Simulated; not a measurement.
# Al2H8Ir2, a composed functional: a self-consistent calculation at fixed positions

Program: an electronic-structure code (development build), plane waves with its own PAW datasets. The cell is a known structure type with other elements put in, at an estimated volume. It was generated, and needn't be a real material.

## Input

Lengths are in Å, energies in eV and positions fractional. Keys for the starting density, mixing and convergence are left out.

```yaml
crystal:
  lattice:
    - [0.0, 4.731535, 0.0]
    - [4.731535, 0.0, 0.0]
    - [2.365768, 2.365768, -5.248306]
  atoms:
    - { symbol: Al, position: [0.875, 0.625, 0.75] }
    - { symbol: Al, position: [0.125, 0.375, 0.25] }
    - { symbol: H, position: [0.6526, 0.3104, 0.9116] }
    - { symbol: H, position: [0.8104, 0.4358, 0.4116] }
    - { symbol: H, position: [0.9358, 0.778, 0.9116] }
    - { symbol: H, position: [0.278, 0.1526, 0.4116] }
    - { symbol: H, position: [0.3474, 0.6896, 0.0884] }
    - { symbol: H, position: [0.1896, 0.5642, 0.5884] }
    - { symbol: H, position: [0.0642, 0.222, 0.0884] }
    - { symbol: H, position: [0.722, 0.8474, 0.5884] }
    - { symbol: Ir, position: [0.375, 0.125, 0.75] }
    - { symbol: Ir, position: [0.625, 0.875, 0.25] }
kpoints:
  mp_grid: { grid: [4, 4, 4], shift: [0.0, 0.0, 0.5] }
magnetization:
  spin_polarized: false
scf:
  occupations: { method: fermi_dirac, width: 0.0221 }
  lower_state_search: "off"
hamiltonian:
  pseudopotentials: { kind: paw }
  xc: { exchange: { rpw86: 0.54, slater: 0.46 }, correlation: lda }
basis:
  ecutwfc: 420
```

## Result

- Free energy: -24999.8640 eV per cell, -2083.3220 eV per atom (its zero depends on the PAW datasets)
- Energy extrapolated to zero smearing: -24999.8557 eV per cell
- Valence electrons: 48
- k-points at the start of the run: 12
- Spin: not polarised

Electrons near each atom are the smooth valence density's integral over a sphere (radii in Å: Al 1.40, H 0.66, Ir 1.40). The spheres may overlap, only waves up to 11 Å⁻¹ are summed, and the values aren't ionic charges.

| Atom | Electrons |
|---|---|
| Al 1 | 2.73 |
| Al 2 | 2.73 |
| H 3 | 0.71 |
| H 4 | 0.71 |
| H 5 | 0.71 |
| H 6 | 0.71 |
| H 7 | 0.71 |
| H 8 | 0.71 |
| H 9 | 0.71 |
| H 10 | 0.71 |
| Ir 11 | 15.46 |
| Ir 12 | 15.46 |

Long-wave Fourier components of the smooth valence density, as its integral over the cell times exp(-iG·r), in electrons:

| h k l | d, Å | Re | Im |
|---|---|---|---|
| 0 1 0 | 4.314 | 15.5 | 0.00 |
| 1 0 0 | 4.314 | -15.5 | 0.00 |
| 0 1 1 | 4.314 | 15.5 | 0.00 |
| 1 0 1 | 4.314 | 15.5 | 0.00 |
| 1 1 2 | 2.821 | 19.6 | 0.00 |
| 1 1 0 | 2.821 | -19.6 | 0.00 |
| 1 -1 1 | 2.821 | 19.6 | 0.00 |
| 1 -1 -1 | 2.821 | -19.6 | 0.00 |
| 0 1 -1 | 2.813 | -11.5 | 0.00 |
| 1 0 -1 | 2.813 | -11.5 | 0.00 |
| 0 1 2 | 2.813 | -11.5 | 0.00 |
| 1 0 2 | 2.813 | 11.5 | 0.00 |
| 0 0 2 | 2.624 | -15.6 | 0.00 |
| 0 2 1 | 2.366 | 12.5 | 0.00 |

This state isn't known to be the ground state.
